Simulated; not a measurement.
# YbNaCs2Cl6, PBE +U: a self-consistent calculation at fixed positions

Program: an electronic-structure code (development build), plane waves with its own PAW datasets. The cell is a known structure type with other elements put in, at an estimated volume. It was generated, and needn't be a real material.

## Input

Lengths are in Å, energies in eV and positions fractional. Keys for the starting density, mixing and convergence are left out.

```yaml
crystal:
  lattice:
    - [0.0, 5.310616, 5.310616]
    - [5.310616, 0.0, 5.310616]
    - [5.310616, 5.310616, 0.0]
  atoms:
    - { symbol: Yb, position: [0.0, 0.0, 0.0], spin: 1.0 }
    - { symbol: Na, position: [0.5, 0.5, 0.5] }
    - { symbol: Cs, position: [0.25, 0.25, 0.25] }
    - { symbol: Cs, position: [0.75, 0.75, 0.75] }
    - { symbol: Cl, position: [0.757032329, 0.242967671, 0.242967671] }
    - { symbol: Cl, position: [0.242967671, 0.757032329, 0.757032329] }
    - { symbol: Cl, position: [0.242967671, 0.757032329, 0.242967671] }
    - { symbol: Cl, position: [0.757032329, 0.242967671, 0.757032329] }
    - { symbol: Cl, position: [0.242967671, 0.242967671, 0.757032329] }
    - { symbol: Cl, position: [0.757032329, 0.757032329, 0.242967671] }
kpoints:
  mp_grid: { grid: [3, 3, 3], shift: [0.0, 0.0, 0.0] }
magnetization:
  spin_polarized: true
scf:
  occupations: { method: fermi_dirac, width: 0.0313 }
hamiltonian:
  pseudopotentials: { kind: paw }
  xc: pbe
  hubbard:
    projectors: all-electron-ortho-atomic
    sites: [{ species: Yb, l: f, u_eff: 3.38 }]
basis:
  ecutwfc: 420
```

## Result

- Free energy: -33119.5637 eV per cell, -3311.9564 eV per atom (its zero depends on the PAW datasets)
- Energy extrapolated to zero smearing: -33119.5636 eV per cell
- Valence electrons: 93
- k-points at the start of the run: 14 (the crystal's symmetry wasn't imposed)
- Spin: collinear
- Total spin moment of the cell: about 1.0 μB

Electrons near each atom are the smooth valence density's integral over a sphere (radii in Å: Yb 1.40, Na 1.40, Cs 1.40, Cl 1.28). The spheres may overlap, only waves up to 11 Å⁻¹ are summed, and the values aren't ionic charges. The spin moments are the program's own, from other spheres that don't overlap.

| Atom | Electrons | Spin moment, μB |
|---|---|---|
| Yb 1 | 21.95 | 0.89 |
| Na 2 | 8.30 | 0.00 |
| Cs 3 | 6.68 | 0.00 |
| Cs 4 | 6.68 | 0.00 |
| Cl 5 | 6.26 | 0.01 |
| Cl 6 | 6.26 | 0.01 |
| Cl 7 | 6.26 | 0.01 |
| Cl 8 | 6.26 | 0.01 |
| Cl 9 | 6.26 | 0.01 |
| Cl 10 | 6.26 | 0.01 |

Eigenvalues of the Hubbard occupation matrices (spin up; spin down):

- Yb 1 4f: 1.00 1.00 1.00 1.00 1.00 1.00 1.00; 0.13 1.00 1.00 1.00 1.00 1.00 1.00

Long-wave Fourier components of the smooth valence density, as its integral over the cell times exp(-iG·r), in electrons:

| h k l | d, Å | Re | Im |
|---|---|---|---|
| 0 0 1 | 6.132 | 14.8 | 0.00 |
| 0 1 0 | 6.132 | 14.8 | 0.00 |
| 1 0 0 | 6.132 | 14.8 | 0.00 |
| 1 1 1 | 6.132 | 14.8 | 0.00 |
| 0 1 1 | 5.311 | 27.7 | 0.00 |
| 1 0 1 | 5.311 | 27.7 | 0.00 |
| 1 1 0 | 5.311 | 27.7 | 0.00 |
| 0 1 -1 | 3.755 | 24.9 | 0.00 |
| 1 0 -1 | 3.755 | 24.9 | 0.00 |
| 1 1 2 | 3.755 | 24.9 | 0.00 |
| 1 -1 0 | 3.755 | 24.9 | 0.00 |
| 1 2 1 | 3.755 | 24.9 | 0.00 |
| 2 1 1 | 3.755 | 24.9 | 0.00 |
| 0 1 2 | 3.202 | 9.69 | 0.00 |

This state isn't known to be the ground state.
